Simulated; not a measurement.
# SnHgK2Se4, r2SCAN: a self-consistent calculation at fixed positions

Program: an electronic-structure code (development build), plane waves with its own PAW datasets. The cell is strained, with displaced atoms. It was generated, and needn't be a real material.

## Input

Lengths are in Å, energies in eV and positions fractional. Keys for the starting density, mixing and convergence are left out.

```yaml
crystal:
  lattice:
    - [-4.019585, 4.112919, 3.455846]
    - [4.064031, -4.070559, 3.458268]
    - [3.90603, 3.957004, -3.406669]
  atoms:
    - { symbol: Sn, position: [0.489986, 0.491103, 0.993023] }
    - { symbol: Hg, position: [0.014438, 0.999772, 0.003309] }
    - { symbol: K, position: [0.503701, 0.01191, 0.507164] }
    - { symbol: K, position: [0.005195, 0.506513, 0.494582] }
    - { symbol: Se, position: [0.558784, 0.567424, 0.649142] }
    - { symbol: Se, position: [0.43264, 0.084358, 0.977976] }
    - { symbol: Se, position: [0.897867, 0.897548, 0.33525] }
    - { symbol: Se, position: [0.094345, 0.432686, 0.994225] }
kpoints:
  mp_grid: { grid: [4, 4, 3], shift: [0.5, 0.0, 0.5] }
magnetization:
  spin_polarized: false
scf:
  occupations: { method: fermi_dirac }
  lower_state_search: "off"
hamiltonian:
  pseudopotentials: { kind: paw }
  xc: r2scan
basis:
  ecutwfc: 500
```

## Result

- Free energy: -44870.7812 eV per cell, -5608.8476 eV per atom (its zero depends on the PAW datasets)
- Energy extrapolated to zero smearing: -44870.7812 eV per cell
- Valence electrons: 116
- k-points at the start of the run: 24
- Spin: not polarised

Electrons near each atom are the smooth valence density's integral over a sphere (radii in Å: Sn 1.40, Hg 1.40, K 1.40, Se 1.40). The spheres may overlap, only waves up to 11 Å⁻¹ are summed, and the values aren't ionic charges.

| Atom | Electrons |
|---|---|
| Sn 1 | 12.32 |
| Hg 2 | 18.59 |
| K 3 | 7.83 |
| K 4 | 7.82 |
| Se 5 | 15.06 |
| Se 6 | 15.08 |
| Se 7 | 15.07 |
| Se 8 | 15.08 |

Long-wave Fourier components of the smooth valence density, as its integral over the cell times exp(-iG·r), in electrons:

| h k l | d, Å | Re | Im |
|---|---|---|---|
| 1 -1 0 | 5.751 | 27.0 | -0.70 |
| 0 0 1 | 5.590 | 26.7 | 1.95 |
| 1 0 0 | 5.282 | 2.60 | -2.44 |
| 0 1 0 | 5.256 | 3.38 | 0.50 |
| 0 1 -1 | 5.217 | 2.91 | -1.80 |
| 1 0 -1 | 5.188 | 2.40 | -0.03 |
| 1 -1 1 | 4.034 | 9.76 | -2.70 |
| 1 -1 -1 | 3.984 | 8.77 | 1.09 |
| 1 1 -1 | 3.457 | -12.6 | -0.53 |
| 2 -1 0 | 3.228 | 5.41 | 30.3 |
| 1 -2 1 | 3.214 | 6.75 | -33.5 |
| 1 -2 0 | 3.210 | 4.11 | -36.0 |
| 2 -1 -1 | 3.194 | 7.78 | 30.1 |
| 1 0 1 | 3.186 | 8.79 | -37.0 |

This state isn't known to be the ground state.
